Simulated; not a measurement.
# Pa, a composed functional: a self-consistent calculation at fixed positions

Program: an electronic-structure code (development build), plane waves with its own PAW datasets. The cell is a known structure type with other elements put in, at an estimated volume. It was generated, and needn't be a real material.

## Input

Lengths are in Å, energies in eV and positions fractional. Keys for the starting density, mixing and convergence are left out.

```yaml
crystal:
  lattice:
    - [6.166762, 0.0, 0.0]
    - [-3.020045, 5.374615, 0.0]
    - [0.001945, 0.00134, 6.193195]
  atoms:
    - { symbol: Pa, position: [0.3021, 0.13256, 0.7994] }
kpoints:
  mp_grid: { grid: [4, 4, 3], shift: [0.5, 0.5, 0.0] }
magnetization:
  spin_polarized: false
scf:
  occupations: { method: fermi_dirac }
  lower_state_search: "off"
hamiltonian:
  pseudopotentials: { kind: paw }
  xc:
    exchange: { pbe: { weight: 1.0, kappa: 0.497, mu: 0.1619 } }
    correlation: lyp
basis:
  ecutwfc: 420
```

## Result

- Free energy: -13491.5727 eV per cell, -13491.5727 eV per atom (its zero depends on the PAW datasets)
- Energy extrapolated to zero smearing: -13491.1794 eV per cell
- Valence electrons: 13
- k-points at the start of the run: 24
- Spin: not polarised

Electrons near each atom are the smooth valence density's integral over a sphere (radii in Å: Pa 1.40). The spheres may overlap, only waves up to 11 Å⁻¹ are summed, and the values aren't ionic charges.

| Atom | Electrons |
|---|---|
| Pa 1 | 9.58 |

Long-wave Fourier components of the smooth valence density, as its integral over the cell times exp(-iG·r), in electrons:

| h k l | d, Å | Re | Im |
|---|---|---|---|
| 0 0 1 | 6.193 | 2.96 | 9.25 |
| 1 0 0 | 5.376 | -2.87 | -8.44 |
| 0 1 0 | 5.375 | 5.99 | -6.60 |
| 1 -1 0 | 5.322 | 4.29 | -7.75 |
| 1 0 1 | 4.061 | 5.69 | -4.21 |
| 0 1 1 | 4.060 | 6.44 | 2.93 |
| 1 0 -1 | 4.059 | -7.08 | 0.12 |
| 0 1 -1 | 4.059 | -3.53 | -6.13 |
| 1 -1 1 | 4.037 | 6.90 | 1.36 |
| 1 -1 -1 | 4.036 | -4.82 | -5.12 |
| 1 1 0 | 3.114 | -4.77 | -2.08 |
| 0 0 2 | 3.097 | -4.24 | 3.03 |
| 2 -1 0 | 3.083 | -5.05 | -0.91 |
| 1 -2 0 | 3.082 | 5.00 | -1.18 |

This state isn't known to be the ground state.
